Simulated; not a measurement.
# Ca2Cl2F2, a composed functional: a self-consistent calculation at fixed positions

Program: an electronic-structure code (development build), plane waves with its own PAW datasets. The cell is disordered. It was generated, and needn't be a real material.

## Input

Lengths are in Å, energies in eV and positions fractional. Keys for the starting density, mixing and convergence are left out.

```yaml
crystal:
  lattice:
    - [4.45644, -0.691463, 0.208457]
    - [0.52933, 4.666515, -0.183066]
    - [-0.517207, 0.754632, 4.865852]
  atoms:
    - { symbol: Ca, position: [0.046405, 0.880477, 0.588638] }
    - { symbol: Ca, position: [0.507628, 0.448319, 0.38024] }
    - { symbol: Cl, position: [0.77803, 0.900435, 0.068131] }
    - { symbol: Cl, position: [0.41772, 0.215205, 0.900016] }
    - { symbol: F, position: [0.864583, 0.33284, 0.011675] }
    - { symbol: F, position: [0.508285, 0.648945, 0.833914] }
kpoints:
  mp_grid: { grid: [4, 4, 4], shift: [0.0, 0.5, 0.5] }
magnetization:
  spin_polarized: false
scf:
  occupations: { method: fermi_dirac, width: 0.0111 }
  lower_state_search: "off"
hamiltonian:
  pseudopotentials: { kind: paw }
  xc: { exchange: r2scan, correlation: pbe }
basis:
  ecutwfc: 500
```

## Result

- Free energy: -7429.7761 eV per cell, -1238.2960 eV per atom (its zero depends on the PAW datasets)
- Energy extrapolated to zero smearing: -7429.7760 eV per cell
- Valence electrons: 48
- k-points at the start of the run: 32
- Spin: not polarised

Electrons near each atom are the smooth valence density's integral over a sphere (radii in Å: Ca 1.40, Cl 1.28, F 0.96). The spheres may overlap, only waves up to 11 Å⁻¹ are summed, and the values aren't ionic charges.

| Atom | Electrons |
|---|---|
| Ca 1 | 8.40 |
| Ca 2 | 8.40 |
| Cl 3 | 6.48 |
| Cl 4 | 6.50 |
| F 5 | 6.77 |
| F 6 | 6.80 |

Long-wave Fourier components of the smooth valence density, as its integral over the cell times exp(-iG·r), in electrons:

| h k l | d, Å | Re | Im |
|---|---|---|---|
| 0 0 1 | 4.911 | 7.47 | 4.92 |
| 0 1 0 | 4.673 | -3.17 | 0.19 |
| 1 0 0 | 4.497 | -5.88 | 5.84 |
| 0 1 1 | 3.565 | -4.84 | -3.23 |
| 1 0 -1 | 3.452 | -6.19 | 8.44 |
| 1 -1 0 | 3.298 | 10.9 | -2.95 |
| 0 1 -1 | 3.231 | 3.86 | -8.27 |
| 1 0 1 | 3.196 | 2.60 | 6.82 |
| 1 1 0 | 3.185 | 11.5 | 0.25 |
| 1 -1 -1 | 2.913 | -7.21 | 7.23 |
| 1 1 1 | 2.688 | -4.16 | -5.22 |
| 1 1 -1 | 2.658 | -10.1 | -6.74 |
| 1 -1 1 | 2.591 | -6.35 | 8.24 |
| 0 0 2 | 2.455 | 6.65 | 4.26 |

This state isn't known to be the ground state.
